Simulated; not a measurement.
# Ag8Sb8, PBE: a self-consistent calculation at fixed positions

Program: an electronic-structure code (development build), plane waves with its own PAW datasets. The cell is a known structure type with other elements put in, then strained and with its atoms displaced. It was generated, and needn't be a real material.

## Input

Lengths are in Å, energies in eV and positions fractional. Keys for the starting density, mixing and convergence are left out.

```yaml
crystal:
  lattice:
    - [6.12444, 0.004275, -0.066257]
    - [0.005452, 7.773027, 0.007116]
    - [-0.087298, 0.007351, 8.046667]
  atoms:
    - { symbol: Ag, position: [0.452936, 0.106722, 0.859207] }
    - { symbol: Ag, position: [0.038658, 0.892872, 0.37139] }
    - { symbol: Ag, position: [0.942617, 0.381086, 0.131391] }
    - { symbol: Ag, position: [0.538554, 0.617819, 0.611387] }
    - { symbol: Ag, position: [0.524944, 0.884121, 0.142054] }
    - { symbol: Ag, position: [0.951806, 0.126985, 0.630499] }
    - { symbol: Ag, position: [0.054893, 0.602502, 0.863265] }
    - { symbol: Ag, position: [0.4928, 0.388535, 0.397957] }
    - { symbol: Sb, position: [0.17482, 0.054002, 0.121722] }
    - { symbol: Sb, position: [0.369929, 0.918848, 0.616487] }
    - { symbol: Sb, position: [0.629842, 0.432344, 0.924197] }
    - { symbol: Sb, position: [0.869832, 0.569822, 0.387392] }
    - { symbol: Sb, position: [0.838549, 0.938451, 0.889219] }
    - { symbol: Sb, position: [0.639281, 0.077496, 0.394154] }
    - { symbol: Sb, position: [0.389702, 0.56333, 0.117743] }
    - { symbol: Sb, position: [0.12749, 0.424766, 0.596113] }
kpoints:
  mp_grid: { grid: [3, 3, 3], shift: [0.5, 0.5, 0.0] }
magnetization:
  spin_polarized: false
scf:
  occupations: { method: gaussian, width: 0.0599 }
  lower_state_search: "off"
hamiltonian:
  pseudopotentials: { kind: paw }
  xc: pbe
basis:
  ecutwfc: 420
```

## Result

- Free energy: -112593.2821 eV per cell, -7037.0801 eV per atom (its zero depends on the PAW datasets)
- Energy extrapolated to zero smearing: -112593.2708 eV per cell
- Valence electrons: 272
- k-points at the start of the run: 14
- Spin: not polarised

Electrons near each atom are the smooth valence density's integral over a sphere (radii in Å: Ag 1.40, Sb 1.40). The spheres may overlap, only waves up to 11 Å⁻¹ are summed, and the values aren't ionic charges.

| Atom | Electrons |
|---|---|
| Ag 1 | 18.23 |
| Ag 2 | 18.19 |
| Ag 3 | 18.18 |
| Ag 4 | 18.21 |
| Ag 5 | 18.27 |
| Ag 6 | 18.20 |
| Ag 7 | 18.06 |
| Ag 8 | 18.30 |
| Sb 9 | 13.22 |
| Sb 10 | 13.26 |
| Sb 11 | 13.35 |
| Sb 12 | 13.32 |
| Sb 13 | 13.10 |
| Sb 14 | 13.25 |
| Sb 15 | 13.35 |
| Sb 16 | 13.31 |

Long-wave Fourier components of the smooth valence density, as its integral over the cell times exp(-iG·r), in electrons:

| h k l | d, Å | Re | Im |
|---|---|---|---|
| 0 0 1 | 8.045 | -6.18 | -2.79 |
| 0 1 0 | 7.773 | -0.51 | -1.60 |
| 1 0 0 | 6.123 | -7.25 | 3.50 |
| 0 1 1 | 5.595 | 3.50 | 1.95 |
| 0 1 -1 | 5.585 | -0.57 | -0.85 |
| 1 0 -1 | 4.924 | -5.94 | -3.92 |
| 1 0 1 | 4.822 | 1.38 | -0.41 |
| 1 1 0 | 4.813 | 3.29 | -8.73 |
| 1 -1 0 | 4.807 | -7.49 | -0.93 |
| 1 1 -1 | 4.160 | -13.9 | 3.82 |
| 1 -1 -1 | 4.160 | -12.1 | -0.65 |
| 1 1 1 | 4.102 | -28.6 | -7.49 |
| 1 -1 1 | 4.094 | -28.9 | -4.77 |
| 0 0 2 | 4.023 | 14.5 | -2.26 |

This state isn't known to be the ground state.
